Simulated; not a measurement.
# TlBiS2, a composed functional: a self-consistent calculation at fixed positions

Program: an electronic-structure code (development build), plane waves with its own PAW datasets. The cell is a slab in vacuum. It was generated, and needn't be a real material.

## Input

Lengths are in Å, energies in eV and positions fractional. Keys for the starting density, mixing and convergence are left out.

```yaml
crystal:
  lattice:
    - [4.203252, 0.0, 0.0]
    - [0.384245, 8.857631, 0.0]
    - [0.0, 0.0, 10.691932]
  atoms:
    - { symbol: Tl, position: [0.211157, 0.418813, 0.120708] }
    - { symbol: Bi, position: [0.202477, 0.904968, 0.104166] }
    - { symbol: S, position: [0.72253, 0.648465, 0.173345] }
    - { symbol: S, position: [0.786908, 0.111323, 0.141046] }
kpoints:
  mp_grid: { grid: [4, 2, 1], shift: [0.5, 0.5, 0.0] }
magnetization:
  spin_polarized: false
scf:
  occupations: { method: gaussian, width: 0.0152 }
  lower_state_search: "off"
hamiltonian:
  pseudopotentials: { kind: paw }
  xc: { exchange: { pbe: 0.81, rpw86: 0.19 }, correlation: lda }
basis:
  ecutwfc: 420
```

## Result

- Free energy: -25910.9212 eV per cell, -6477.7303 eV per atom (its zero depends on the PAW datasets)
- Energy extrapolated to zero smearing: -25910.9212 eV per cell
- Valence electrons: 40
- k-points at the start of the run: 4
- Spin: not polarised

Electrons near each atom are the smooth valence density's integral over a sphere (radii in Å: Tl 1.40, Bi 1.40, S 1.32). The spheres may overlap, only waves up to 11 Å⁻¹ are summed, and the values aren't ionic charges.

| Atom | Electrons |
|---|---|
| Tl 1 | 11.13 |
| Bi 2 | 12.58 |
| S 3 | 5.10 |
| S 4 | 5.18 |

Long-wave Fourier components of the smooth valence density, as its integral over the cell times exp(-iG·r), in electrons:

| h k l | d, Å | Re | Im |
|---|---|---|---|
| 0 0 1 | 10.692 | 26.1 | -26.4 |
| 0 1 0 | 8.858 | 1.79 | 2.80 |
| 0 1 1 | 6.821 | 4.18 | 1.50 |
| 0 1 -1 | 6.821 | 0.57 | 1.58 |
| 0 0 2 | 5.346 | 0.01 | -30.2 |
| 0 1 2 | 4.577 | 4.05 | -1.56 |
| 0 1 -2 | 4.577 | 1.30 | 1.35 |
| 0 2 0 | 4.429 | 8.22 | 9.52 |
| 1 0 0 | 4.199 | 5.45 | -10.6 |
| 0 2 1 | 4.092 | 10.8 | 3.83 |
| 0 2 -1 | 4.092 | 1.65 | 13.7 |
| 1 0 1 | 3.909 | -1.23 | -12.8 |
| 1 0 -1 | 3.909 | 9.32 | -6.17 |
| 1 1 0 | 3.860 | 2.10 | -0.34 |

This state isn't known to be the ground state.
